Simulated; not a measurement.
# K2Zn2P2, r2SCAN: a self-consistent calculation at fixed positions

Program: an electronic-structure code (development build), plane waves with its own PAW datasets. The cell is a known structure type with other elements put in, at an estimated volume. It was generated, and needn't be a real material.

## Input

Lengths are in Å, energies in eV and positions fractional. Keys for the starting density, mixing and convergence are left out.

```yaml
crystal:
  lattice:
    - [4.292656, 0.0, 0.0]
    - [-2.146328, 3.717553, 0.0]
    - [0.0, 0.0, 9.927948]
  atoms:
    - { symbol: K, position: [0.0, 0.0, 0.0] }
    - { symbol: K, position: [0.0, 0.0, 0.5] }
    - { symbol: Zn, position: [0.3333, 0.6667, 0.75] }
    - { symbol: Zn, position: [0.6666, 0.3333, 0.25] }
    - { symbol: P, position: [0.3333, 0.6667, 0.25] }
    - { symbol: P, position: [0.6666, 0.3333, 0.75] }
kpoints:
  mp_grid: { grid: [5, 5, 2], shift: [0.0, 0.0, 0.5] }
magnetization:
  spin_polarized: false
scf:
  occupations: { method: fermi_dirac, width: 0.033 }
  lower_state_search: "off"
hamiltonian:
  pseudopotentials: { kind: paw }
  xc: r2scan
basis:
  ecutwfc: 500
```

## Result

- Free energy: -11257.7601 eV per cell, -1876.2934 eV per atom (its zero depends on the PAW datasets)
- Energy extrapolated to zero smearing: -11257.7601 eV per cell
- Valence electrons: 52
- k-points at the start of the run: 9
- Spin: not polarised

Electrons near each atom are the smooth valence density's integral over a sphere (radii in Å: K 1.40, Zn 1.40, P 1.39). The spheres may overlap, only waves up to 11 Å⁻¹ are summed, and the values aren't ionic charges.

| Atom | Electrons |
|---|---|
| K 1 | 7.84 |
| K 2 | 7.84 |
| Zn 3 | 11.20 |
| Zn 4 | 11.20 |
| P 5 | 4.44 |
| P 6 | 4.44 |

Long-wave Fourier components of the smooth valence density, as its integral over the cell times exp(-iG·r), in electrons:

| h k l | d, Å | Re | Im |
|---|---|---|---|
| 0 0 2 | 4.964 | -14.0 | 0.00 |
| 0 1 0 | 3.718 | -0.10 | 0.00 |
| 1 0 0 | 3.718 | -0.11 | 0.00 |
| 1 -1 0 | 3.718 | -0.11 | 0.00 |
| 0 1 1 | 3.482 | -11.4 | 0.00 |
| 0 1 -1 | 3.482 | 11.4 | 0.00 |
| 1 0 1 | 3.482 | 11.4 | 0.00 |
| 1 0 -1 | 3.482 | -11.4 | 0.00 |
| 1 -1 1 | 3.482 | -11.4 | 0.00 |
| 1 -1 -1 | 3.482 | 11.4 | 0.00 |
| 0 1 2 | 2.976 | 20.2 | 0.00 |
| 0 1 -2 | 2.976 | 20.2 | 0.00 |
| 1 0 2 | 2.976 | 20.2 | 0.00 |
| 1 0 -2 | 2.976 | 20.2 | 0.00 |

This state isn't known to be the ground state.
